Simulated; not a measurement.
# Ni3CMg, a composed functional: a self-consistent calculation at fixed positions

Program: an electronic-structure code (development build), plane waves with its own PAW datasets. The cell is a crystal's, with a point defect. It was generated, and needn't be a real material.

## Input

Lengths are in Å, energies in eV and positions fractional. Keys for the starting density, mixing and convergence are left out.

```yaml
crystal:
  lattice:
    - [3.788091, -0.040861, 0.033937]
    - [-0.040861, 3.872345, 0.000838]
    - [0.033937, 0.000838, 3.890832]
  atoms:
    - { symbol: Ni, position: [0.99981, 0.005662, 0.001423] }
    - { symbol: C, position: [0.503831, 0.495206, 0.496789] }
    - { symbol: Ni, position: [0.99793, 0.498977, 0.500116] }
    - { symbol: Ni, position: [0.509966, 0.993191, 0.510657] }
    - { symbol: Mg, position: [0.487426, 0.504963, 0.007755] }
kpoints:
  mp_grid: { grid: [5, 5, 5], shift: [0.0, 0.5, 0.0] }
magnetization:
  spin_polarized: false
scf:
  occupations: { method: gaussian, width: 0.0957 }
  lower_state_search: "off"
hamiltonian:
  pseudopotentials: { kind: paw }
  xc: { exchange: rpw86, correlation: pbe }
basis:
  ecutwfc: 420
```

## Result

- Free energy: -19787.8402 eV per cell, -3957.5680 eV per atom (its zero depends on the PAW datasets)
- Energy extrapolated to zero smearing: -19787.8287 eV per cell
- Valence electrons: 68
- k-points at the start of the run: 63
- Spin: not polarised

Electrons near each atom are the smooth valence density's integral over a sphere (radii in Å: Ni 1.38, C 1.06, Mg 1.40). The spheres may overlap, only waves up to 11 Å⁻¹ are summed, and the values aren't ionic charges.

| Atom | Electrons |
|---|---|
| Ni 1 | 17.47 |
| C 2 | 4.12 |
| Ni 3 | 18.18 |
| Ni 4 | 18.08 |
| Mg 5 | 9.87 |

Long-wave Fourier components of the smooth valence density, as its integral over the cell times exp(-iG·r), in electrons:

| h k l | d, Å | Re | Im |
|---|---|---|---|
| 0 0 1 | 3.890 | -10.0 | 0.44 |
| 0 1 0 | 3.872 | 4.23 | 0.17 |
| 1 0 0 | 3.787 | 4.30 | 0.59 |
| 0 1 1 | 2.745 | 8.33 | 0.48 |
| 0 1 -1 | 2.743 | 8.39 | -1.79 |
| 1 0 1 | 2.738 | 8.21 | -2.15 |
| 1 -1 0 | 2.737 | -3.93 | 2.40 |
| 1 0 -1 | 2.690 | 8.26 | -0.95 |
| 1 1 0 | 2.679 | -3.94 | -0.10 |
| 1 -1 1 | 2.251 | 38.8 | -1.15 |
| 1 -1 -1 | 2.225 | 38.6 | 1.26 |
| 1 1 1 | 2.220 | 38.6 | -1.31 |
| 1 1 -1 | 2.193 | 38.2 | 1.09 |
| 0 0 2 | 1.945 | 37.3 | -2.04 |

This state isn't known to be the ground state.
